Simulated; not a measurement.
# La4Ga2Zn10, LDA: a self-consistent calculation at fixed positions

Program: an electronic-structure code (development build), plane waves with its own PAW datasets. The cell is a known structure type with other elements put in, then strained and with its atoms displaced. It was generated, and needn't be a real material.

## Input

Lengths are in Å, energies in eV and positions fractional. Keys for the starting density, mixing and convergence are left out.

```yaml
crystal:
  lattice:
    - [4.593783, 0.048278, -0.058013]
    - [2.207663, -8.318131, -0.127474]
    - [0.116816, -0.107281, -8.760483]
  atoms:
    - { symbol: La, position: [0.79442, 0.413625, 0.751157] }
    - { symbol: La, position: [0.214158, 0.587372, 0.256519] }
    - { symbol: La, position: [0.009631, 0.998771, 0.002009] }
    - { symbol: La, position: [0.003834, 0.994986, 0.500816] }
    - { symbol: Ga, position: [0.441887, 0.11557, 0.750359] }
    - { symbol: Ga, position: [0.5492, 0.893093, 0.251724] }
    - { symbol: Zn, position: [0.192535, 0.62979, 0.887925] }
    - { symbol: Zn, position: [0.808809, 0.369926, 0.392424] }
    - { symbol: Zn, position: [0.81774, 0.370317, 0.107088] }
    - { symbol: Zn, position: [0.2012, 0.621604, 0.60798] }
    - { symbol: Zn, position: [0.344235, 0.308822, 0.981358] }
    - { symbol: Zn, position: [0.663944, 0.685994, 0.485087] }
    - { symbol: Zn, position: [0.660783, 0.68977, 0.017283] }
    - { symbol: Zn, position: [0.337032, 0.308287, 0.515963] }
    - { symbol: Zn, position: [0.601544, 0.79417, 0.750642] }
    - { symbol: Zn, position: [0.399943, 0.209233, 0.249279] }
kpoints:
  mp_grid: { grid: [4, 2, 2], shift: [0.5, 0.0, 0.0] }
magnetization:
  spin_polarized: false
scf:
  occupations: { method: fermi_dirac, width: 0.0186 }
  lower_state_search: "off"
hamiltonian:
  pseudopotentials: { kind: paw }
  xc: lda
basis:
  ecutwfc: 420
```

## Result

- Free energy: -64186.8103 eV per cell, -4011.6756 eV per atom (its zero depends on the PAW datasets)
- Energy extrapolated to zero smearing: -64186.8045 eV per cell
- Valence electrons: 190
- k-points at the start of the run: 8
- Spin: not polarised

Electrons near each atom are the smooth valence density's integral over a sphere (radii in Å: La 1.40, Ga 1.40, Zn 1.40). The spheres may overlap, only waves up to 11 Å⁻¹ are summed, and the values aren't ionic charges.

| Atom | Electrons |
|---|---|
| La 1 | 8.29 |
| La 2 | 8.28 |
| La 3 | 8.15 |
| La 4 | 8.13 |
| Ga 5 | 12.06 |
| Ga 6 | 12.05 |
| Zn 7 | 11.36 |
| Zn 8 | 11.40 |
| Zn 9 | 11.36 |
| Zn 10 | 11.43 |
| Zn 11 | 11.41 |
| Zn 12 | 11.40 |
| Zn 13 | 11.38 |
| Zn 14 | 11.42 |
| Zn 15 | 11.28 |
| Zn 16 | 11.29 |

Long-wave Fourier components of the smooth valence density, as its integral over the cell times exp(-iG·r), in electrons:

| h k l | d, Å | Re | Im |
|---|---|---|---|
| 0 0 1 | 8.756 | -0.54 | 0.41 |
| 0 1 0 | 8.339 | -20.9 | -0.77 |
| 0 1 1 | 6.114 | -11.8 | -0.98 |
| 0 1 -1 | 5.966 | 13.4 | 0.53 |
| 1 0 0 | 4.452 | -27.1 | -1.41 |
| 1 1 0 | 4.403 | -25.7 | -0.55 |
| 0 0 2 | 4.378 | 5.58 | 0.83 |
| 0 2 0 | 4.170 | -25.0 | -0.02 |
| 1 0 1 | 3.999 | 10.3 | 0.07 |
| 1 1 1 | 3.985 | -9.58 | -0.76 |
| 1 0 -1 | 3.938 | -10.0 | 0.52 |
| 0 1 2 | 3.916 | -19.0 | -0.20 |
| 1 1 -1 | 3.884 | 9.34 | -0.46 |
| 0 1 -2 | 3.838 | -18.6 | 0.29 |

This state isn't known to be the ground state.
